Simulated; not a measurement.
# Nd2S4, LDA with spin-orbit coupling: a self-consistent calculation at fixed positions

Program: an electronic-structure code (development build), plane waves with its own PAW datasets. The cell is a known structure type with other elements put in, at an estimated volume. It was generated, and needn't be a real material.

## Input

Lengths are in Å, energies in eV and positions fractional. Keys for the starting density, mixing and convergence are left out.

```yaml
crystal:
  lattice:
    - [1.693128, 2.932582, 0.0]
    - [-1.693128, 2.932582, 0.0]
    - [0.0, 0.0, 13.233805]
  atoms:
    - { symbol: Nd, position: [0.33333, 0.33334, 0.25], spin: 3, spin_axis: [0.0, 0.0, 1.0] }
    - { symbol: Nd, position: [0.66666, 0.66667, 0.75], spin: -3, spin_axis: [0.0, 0.0, 1.0] }
    - { symbol: S, position: [0.33333, 0.33334, 0.6225] }
    - { symbol: S, position: [0.66666, 0.66667, 0.1225] }
    - { symbol: S, position: [0.33333, 0.33334, 0.8775] }
    - { symbol: S, position: [0.66667, 0.66667, 0.3775] }
kpoints:
  mp_grid: { grid: [6, 6, 2], shift: [0.0, 0.0, 0.5] }
magnetization:
  noncollinear: true
  spin_orbit: true
scf:
  occupations: { method: gaussian, width: 0.0263 }
hamiltonian:
  pseudopotentials: { kind: paw_fr }
  xc: lda
basis:
  ecutwfc: 420
```

## Result

- Free energy: -17785.5087 eV per cell, -2964.2514 eV per atom (its zero depends on the PAW datasets)
- Energy extrapolated to zero smearing: -17785.5070 eV per cell
- Valence electrons: 52
- k-points at the start of the run: 10
- Spin: spinor wavefunctions
- Total spin moment of the cell: about (0.0, 0.0, 0.0) μB

Electrons near each atom are the smooth valence density's integral over a sphere (radii in Å: Nd 1.40, S 1.32). The spheres may overlap, only waves up to 11 Å⁻¹ are summed, and the values aren't ionic charges. The spin moments are the program's own, under a smooth weight round each atom that overlaps its neighbours', so an atom can show some of a neighbour's spin and they needn't add up to the total.

| Atom | Electrons | Spin moment (x, y, z), μB |
|---|---|---|
| Nd 1 | 11.98 | 0.00, 0.00, 2.30 |
| Nd 2 | 11.98 | 0.00, 0.00, -2.30 |
| S 3 | 5.36 | 0.00, 0.00, 0.17 |
| S 4 | 5.36 | 0.00, 0.00, -0.17 |
| S 5 | 5.36 | 0.00, 0.00, 0.17 |
| S 6 | 5.36 | 0.00, 0.00, -0.17 |

Long-wave Fourier components of the smooth valence density, as its integral over the cell times exp(-iG·r), in electrons:

| h k l | d, Å | Re | Im |
|---|---|---|---|
| 0 0 2 | 6.617 | -22.6 | 0.00 |
| 0 0 4 | 3.308 | 2.48 | 0.00 |
| 0 1 0 | 2.933 | -11.5 | 0.00 |
| 1 0 0 | 2.933 | -11.5 | 0.00 |
| 1 1 0 | 2.933 | -11.5 | 0.00 |
| 0 1 1 | 2.863 | -4.73 | 0.00 |
| 0 1 -1 | 2.863 | 4.73 | 0.00 |
| 1 0 1 | 2.863 | -4.73 | 0.00 |
| 1 0 -1 | 2.863 | 4.73 | 0.00 |
| 1 1 1 | 2.863 | 4.73 | 0.00 |
| 1 1 -1 | 2.863 | -4.73 | 0.00 |
| 1 1 2 | 2.681 | 5.73 | 0.00 |
| 1 1 -2 | 2.681 | 5.73 | 0.00 |
| 0 1 2 | 2.681 | 5.73 | 0.00 |

This state isn't known to be the ground state. An open f shell has many self-consistent states, and a run often ends in a higher one.
